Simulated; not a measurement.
# Gd2O6H6, PBE: a self-consistent calculation at fixed positions

Program: an electronic-structure code (development build), plane waves with its own PAW datasets. The cell is a slab in vacuum. It was generated, and needn't be a real material.

## Input

Lengths are in Å, energies in eV and positions fractional. Keys for the starting density, mixing and convergence are left out.

```yaml
crystal:
  lattice:
    - [3.678503, 0.0, 0.0]
    - [0.008591, -11.138678, 0.0]
    - [0.0, 0.0, 15.080497]
  atoms:
    - { symbol: Gd, position: [0.249473, 0.742691, 0.032813] }
    - { symbol: Gd, position: [0.746743, 0.410341, 0.032933] }
    - { symbol: O, position: [0.256813, 0.419878, 0.143248] }
    - { symbol: O, position: [0.745982, 0.878498, 0.081033] }
    - { symbol: O, position: [0.250769, 0.034647, 0.184808] }
    - { symbol: O, position: [0.748725, 0.232396, 0.135092] }
    - { symbol: O, position: [0.247489, 0.772939, 0.197696] }
    - { symbol: O, position: [0.749907, 0.618291, 0.09439] }
    - { symbol: H, position: [0.253902, 0.496847, 0.176859] }
    - { symbol: H, position: [0.750544, 0.953759, 0.0479] }
    - { symbol: H, position: [0.249185, 0.036086, 0.11899] }
    - { symbol: H, position: [0.753241, 0.155919, 0.102185] }
    - { symbol: H, position: [0.252235, 0.197256, 0.015859] }
    - { symbol: H, position: [0.749744, 0.617413, 0.15879] }
kpoints:
  mp_grid: { grid: [5, 2, 1], shift: [0.5, 0.5, 0.0] }
magnetization:
  spin_polarized: false
scf:
  occupations: { method: methfessel_paxton, width: 0.1327 }
  lower_state_search: "off"
hamiltonian:
  pseudopotentials: { kind: paw }
  xc: pbe
basis:
  ecutwfc: 420
```

## Result

- Free energy: -22142.2691 eV per cell, -1581.5907 eV per atom (its zero depends on the PAW datasets)
- Energy extrapolated to zero smearing: -22142.2754 eV per cell
- Valence electrons: 78
- k-points at the start of the run: 5
- Spin: not polarised

Electrons near each atom are the smooth valence density's integral over a sphere (radii in Å: Gd 1.40, O 0.95, H 0.66). The spheres may overlap, only waves up to 11 Å⁻¹ are summed, and the values aren't ionic charges.

| Atom | Electrons |
|---|---|
| Gd 1 | 15.75 |
| Gd 2 | 15.72 |
| O 3 | 5.71 |
| O 4 | 5.72 |
| O 5 | 5.46 |
| O 6 | 5.57 |
| O 7 | 5.21 |
| O 8 | 5.82 |
| H 9 | 0.98 |
| H 10 | 1.04 |
| H 11 | 1.01 |
| H 12 | 1.01 |
| H 13 | 0.49 |
| H 14 | 1.02 |

Long-wave Fourier components of the smooth valence density, as its integral over the cell times exp(-iG·r), in electrons:

| h k l | d, Å | Re | Im |
|---|---|---|---|
| 0 0 1 | 15.081 | 60.3 | -37.4 |
| 0 1 0 | 11.139 | -11.9 | 10.6 |
| 0 1 1 | 8.960 | -9.65 | 9.87 |
| 0 1 -1 | 8.960 | -16.5 | 7.94 |
| 0 0 2 | 7.540 | 24.8 | -46.5 |
| 0 1 2 | 6.244 | -9.84 | 11.9 |
| 0 1 -2 | 6.244 | -17.3 | 1.50 |
| 0 2 0 | 5.569 | -9.45 | 12.9 |
| 0 2 1 | 5.224 | -5.23 | 14.5 |
| 0 2 -1 | 5.224 | -11.6 | 9.61 |
| 0 0 3 | 5.027 | 2.34 | -30.3 |
| 0 1 3 | 4.582 | -5.49 | 17.0 |
| 0 1 -3 | 4.582 | -13.3 | -2.39 |
| 0 2 2 | 4.480 | -1.31 | 13.3 |

This state isn't known to be the ground state.
